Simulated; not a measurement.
# Ta2S4Sn2, r2SCAN: a self-consistent calculation at fixed positions

Program: an electronic-structure code (development build), plane waves with its own PAW datasets. The cell is strained, with displaced atoms. It was generated, and needn't be a real material.

## Input

Lengths are in Å, energies in eV and positions fractional. Keys for the starting density, mixing and convergence are left out.

```yaml
crystal:
  lattice:
    - [1.673568, 2.887108, 0.00616]
    - [-1.681821, 2.891872, -0.015331]
    - [0.113384, -0.027936, 17.718483]
  atoms:
    - { symbol: Ta, position: [0.324652, 0.377241, 0.250734] }
    - { symbol: Ta, position: [0.675709, 0.670855, 0.748214] }
    - { symbol: S, position: [0.007054, 0.020314, 0.170025] }
    - { symbol: S, position: [0.954272, 0.060838, 0.671946] }
    - { symbol: S, position: [0.013718, 0.009522, 0.342568] }
    - { symbol: S, position: [0.04143, 0.935346, 0.8431] }
    - { symbol: Sn, position: [0.984369, 0.992903, 0.993685] }
    - { symbol: Sn, position: [0.995604, 0.01051, 0.494106] }
kpoints:
  mp_grid: { grid: [6, 6, 1], shift: [0.0, 0.0, 0.0] }
magnetization:
  spin_polarized: false
scf:
  occupations: { method: fermi_dirac }
  lower_state_search: "off"
hamiltonian:
  pseudopotentials: { kind: paw }
  xc: r2scan
basis:
  ecutwfc: 500
```

## Result

- Free energy: -35595.8792 eV per cell, -4449.4849 eV per atom (its zero depends on the PAW datasets)
- Energy extrapolated to zero smearing: -35595.8394 eV per cell
- Valence electrons: 78
- k-points at the start of the run: 20
- Spin: not polarised

Electrons near each atom are the smooth valence density's integral over a sphere (radii in Å: Ta 1.40, S 1.32, Sn 1.40). The spheres may overlap, only waves up to 11 Å⁻¹ are summed, and the values aren't ionic charges.

| Atom | Electrons |
|---|---|
| Ta 1 | 11.39 |
| Ta 2 | 11.48 |
| S 3 | 5.64 |
| S 4 | 5.75 |
| S 5 | 5.52 |
| S 6 | 5.49 |
| Sn 7 | 12.07 |
| Sn 8 | 12.07 |

Long-wave Fourier components of the smooth valence density, as the integral over the cell of the density times exp(-iG·r), in electrons:

| h k l | d, Å | Re | Im |
|---|---|---|---|
| 0 0 1 | 17.717 | -0.12 | 0.05 |
| 0 0 2 | 8.859 | -8.19 | 2.70 |
| 0 0 3 | 5.906 | 0.47 | -0.02 |
| 0 0 4 | 4.429 | 30.2 | 4.99 |
| 0 0 5 | 3.543 | -0.86 | 0.23 |
| 0 0 6 | 2.953 | 12.9 | 0.69 |
| 0 1 0 | 2.905 | 17.7 | 0.57 |
| 1 0 0 | 2.898 | 19.6 | 0.74 |
| 1 1 0 | 2.889 | 19.8 | 0.99 |
| 0 1 -1 | 2.873 | 10.3 | 0.48 |
| 1 0 1 | 2.864 | -11.4 | -0.21 |
| 0 1 1 | 2.861 | -10.1 | 2.89 |
| 1 0 -1 | 2.856 | 11.4 | -0.01 |
| 1 1 -1 | 2.853 | -10.1 | 3.35 |

This state isn't known to be the ground state.
